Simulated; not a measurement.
# Ru, PBE: a self-consistent calculation at fixed positions

Program: an electronic-structure code (development build), plane waves with its own PAW datasets. The system is an isolated atom, molecule or cluster in a periodic box.

## Input

Lengths are in Å, energies in eV and positions fractional. Keys for the starting density, mixing and convergence are left out.

```yaml
crystal:
  lattice:
    - [7.330711, 0.0, 0.0]
    - [0.0, 7.351109, 0.0]
    - [0.0, 0.0, 5.531451]
  atoms:
    - { symbol: Ru, position: [0.247945, 0.399433, 0.887935] }
kpoints:
  mp_grid: { grid: [1, 1, 1], shift: [0.0, 0.0, 0.0] }
magnetization:
  spin_polarized: false
scf:
  occupations: { method: fermi_dirac }
  lower_state_search: "off"
hamiltonian:
  pseudopotentials: { kind: paw }
  xc: pbe
basis:
  ecutwfc: 420
```

## Result

- Free energy: -5870.6709 eV per cell, -5870.6709 eV per atom (its zero depends on the PAW datasets)
- Energy extrapolated to zero smearing: -5870.3304 eV per cell
- Valence electrons: 16
- k-points at the start of the run: 1
- Spin: not polarised

Electrons near each atom are the smooth valence density's integral over a sphere (radii in Å: Ru 1.40). The spheres may overlap, only waves up to 11 Å⁻¹ are summed, and the values aren't ionic charges.

| Atom | Electrons |
|---|---|
| Ru 1 | 14.52 |

Long-wave Fourier components of the smooth valence density, as its integral over the cell times exp(-iG·r), in electrons:

| h k l | d, Å | Re | Im |
|---|---|---|---|
| 0 1 0 | 7.351 | -11.7 | -8.58 |
| 1 0 0 | 7.331 | 0.19 | -14.5 |
| 0 0 1 | 5.532 | 10.2 | 8.70 |
| 1 1 0 | 5.191 | -7.99 | 10.6 |
| 1 -1 0 | 5.191 | 7.71 | 10.8 |
| 0 1 1 | 4.420 | -2.88 | -12.0 |
| 0 1 -1 | 4.420 | -12.3 | 0.89 |
| 1 0 1 | 4.415 | 8.13 | -9.33 |
| 1 0 -1 | 4.415 | -7.89 | -9.53 |
| 1 1 1 | 3.785 | -11.2 | 2.52 |
| 1 1 -1 | 3.785 | 0.68 | 11.4 |
| 1 -1 1 | 3.785 | -0.97 | 11.4 |
| 1 -1 -1 | 3.785 | 11.1 | 2.81 |
| 0 2 0 | 3.676 | 3.43 | 10.8 |

This state isn't known to be the ground state.
